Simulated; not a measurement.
# Sn2Lu2Ag2, HSE06: a self-consistent calculation at fixed positions

Program: an electronic-structure code (development build), plane waves with its own PAW datasets. The cell matches entry 7209347 of the Crystallography Open Database, at 1.020 times its volume per atom.

## Input

Lengths are in Å, energies in eV and positions fractional. Keys for the starting density, mixing and convergence are left out.

```yaml
crystal:
  lattice:
    - [4.66547, 0.0, 0.0]
    - [-2.332735, 4.040418, 0.0]
    - [0.0, 0.0, 7.279542]
  atoms:
    - { symbol: Sn, position: [0.3333, 0.6667, 0.279] }
    - { symbol: Sn, position: [0.6666, 0.3333, 0.779] }
    - { symbol: Lu, position: [0.0, 0.0, 0.0] }
    - { symbol: Lu, position: [0.0, 0.0, 0.5] }
    - { symbol: Ag, position: [0.3333, 0.6667, 0.685] }
    - { symbol: Ag, position: [0.6666, 0.3333, 0.185] }
kpoints:
  mp_grid: { grid: [3, 3, 2], shift: [0, 0, 0] }
magnetization:
  spin_polarized: false
scf:
  occupations: { method: fermi_dirac, width: 0.0457 }
hamiltonian:
  pseudopotentials: { kind: paw }
  xc: hse06
basis:
  ecutwfc: 420
```

## Result

The hybrid ran on the mesh above. Its free energy and density were then corrected to a 5×5×3 mesh, by adding the change that a PBE run showed between the two meshes.

- Free energy: -56712.1364 eV per cell, -9452.0227 eV per atom (its zero depends on the PAW datasets)
- Valence electrons: 116
- k-points at the start of the run: 8
- Spin: not polarised

Electrons near each atom are the smooth valence density's integral over a sphere (radii in Å: Sn 1.40, Lu 1.40, Ag 1.40). The spheres may overlap, only waves up to 11 Å⁻¹ are summed, and the values aren't ionic charges.

| Atom | Electrons |
|---|---|
| Sn 1 | 12.41 |
| Sn 2 | 12.41 |
| Lu 3 | 22.76 |
| Lu 4 | 22.76 |
| Ag 5 | 18.24 |
| Ag 6 | 18.24 |

Long-wave Fourier components of the smooth valence density, as its integral over the cell times exp(-iG·r), in electrons:

| h k l | d, Å | Re | Im |
|---|---|---|---|
| 0 1 0 | 4.040 | 14.4 | 0.00 |
| 1 0 0 | 4.040 | 14.4 | -0.01 |
| 1 -1 0 | 4.040 | 14.4 | -0.01 |
| 0 0 2 | 3.640 | 0.49 | -14.1 |
| 0 1 1 | 3.533 | -6.47 | -12.6 |
| 0 1 -1 | 3.533 | 6.47 | -12.6 |
| 1 0 1 | 3.533 | 6.46 | 12.6 |
| 1 0 -1 | 3.533 | -6.47 | 12.6 |
| 1 -1 1 | 3.533 | -6.46 | -12.6 |
| 1 -1 -1 | 3.533 | 6.47 | -12.6 |
| 0 1 2 | 2.704 | 47.0 | 5.81 |
| 0 1 -2 | 2.704 | 47.0 | -5.81 |
| 1 0 2 | 2.704 | 47.0 | 5.82 |
| 1 0 -2 | 2.704 | 46.9 | -5.81 |

This state isn't known to be the ground state.
